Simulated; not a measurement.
# Cs2RuO3, PBE: a self-consistent calculation at fixed positions

Program: an electronic-structure code (development build), plane waves with its own PAW datasets. The cell is a known structure type with other elements put in, at an estimated volume. It was generated, and needn't be a real material.

## Input

Lengths are in Å, energies in eV and positions fractional. Keys for the starting density, mixing and convergence are left out.

```yaml
crystal:
  lattice:
    - [0.0, 0.0, 4.097209]
    - [0.0, -4.357597, 0.0]
    - [7.121147, 2.178799, -2.048605]
  atoms:
    - { symbol: Cs, position: [0.3539, 0.3539, 0.7078] }
    - { symbol: Cs, position: [0.6461, 0.6461, 0.2922] }
    - { symbol: Ru, position: [0.0, 0.0, 0.0] }
    - { symbol: O, position: [0.0, 0.5, 0.0] }
    - { symbol: O, position: [0.1519, 0.1519, 0.3038] }
    - { symbol: O, position: [0.8481, 0.8481, 0.6962] }
kpoints:
  mp_grid: { grid: [5, 4, 3], shift: [0.0, 0.0, 0.5] }
magnetization:
  spin_polarized: true
  magnetic_field: -226.3
scf:
  occupations: { method: cold, width: 0.1537 }
hamiltonian:
  pseudopotentials: { kind: paw }
  xc: pbe
basis:
  ecutwfc: 420
```

## Result

- Free energy: -18919.0832 eV per cell, -3153.1805 eV per atom (its zero depends on the PAW datasets)
- Energy extrapolated to zero smearing: -18919.0868 eV per cell
- Valence electrons: 52
- k-points at the start of the run: 31
- Spin: collinear
- Total spin moment of the cell: about -2.2 μB

Electrons near each atom are the smooth valence density's integral over a sphere (radii in Å: Cs 1.40, Ru 1.40, O 0.95). The spheres may overlap, only waves up to 11 Å⁻¹ are summed, and the values aren't ionic charges. The spin moments are the program's own, from other spheres that don't overlap.

| Atom | Electrons | Spin moment, μB |
|---|---|---|
| Cs 1 | 6.74 | 0.01 |
| Cs 2 | 6.74 | 0.01 |
| Ru 3 | 14.62 | -1.34 |
| O 4 | 5.50 | -0.19 |
| O 5 | 5.44 | -0.13 |
| O 6 | 5.44 | -0.13 |

Long-wave Fourier components of the smooth valence density, as its integral over the cell times exp(-iG·r), in electrons:

| h k l | d, Å | Re | Im |
|---|---|---|---|
| 0 0 1 | 7.121 | 12.4 | 0.00 |
| 0 1 0 | 4.167 | 6.73 | 0.00 |
| 0 1 -1 | 4.167 | 6.73 | 0.00 |
| 1 0 -1 | 3.938 | 16.9 | 0.00 |
| 1 0 0 | 3.938 | 16.9 | 0.00 |
| 0 0 2 | 3.561 | 0.93 | 0.00 |
| 0 1 1 | 3.210 | 2.77 | 0.00 |
| 0 1 -2 | 3.210 | 2.77 | 0.00 |
| 1 0 1 | 3.102 | 11.4 | 0.00 |
| 1 0 -2 | 3.102 | 11.4 | 0.00 |
| 1 1 -1 | 2.985 | 19.8 | 0.00 |
| 1 -1 0 | 2.985 | 19.8 | 0.00 |
| 1 1 0 | 2.753 | 0.46 | 0.00 |
| 1 1 -2 | 2.753 | 0.46 | 0.00 |

This state isn't known to be the ground state.
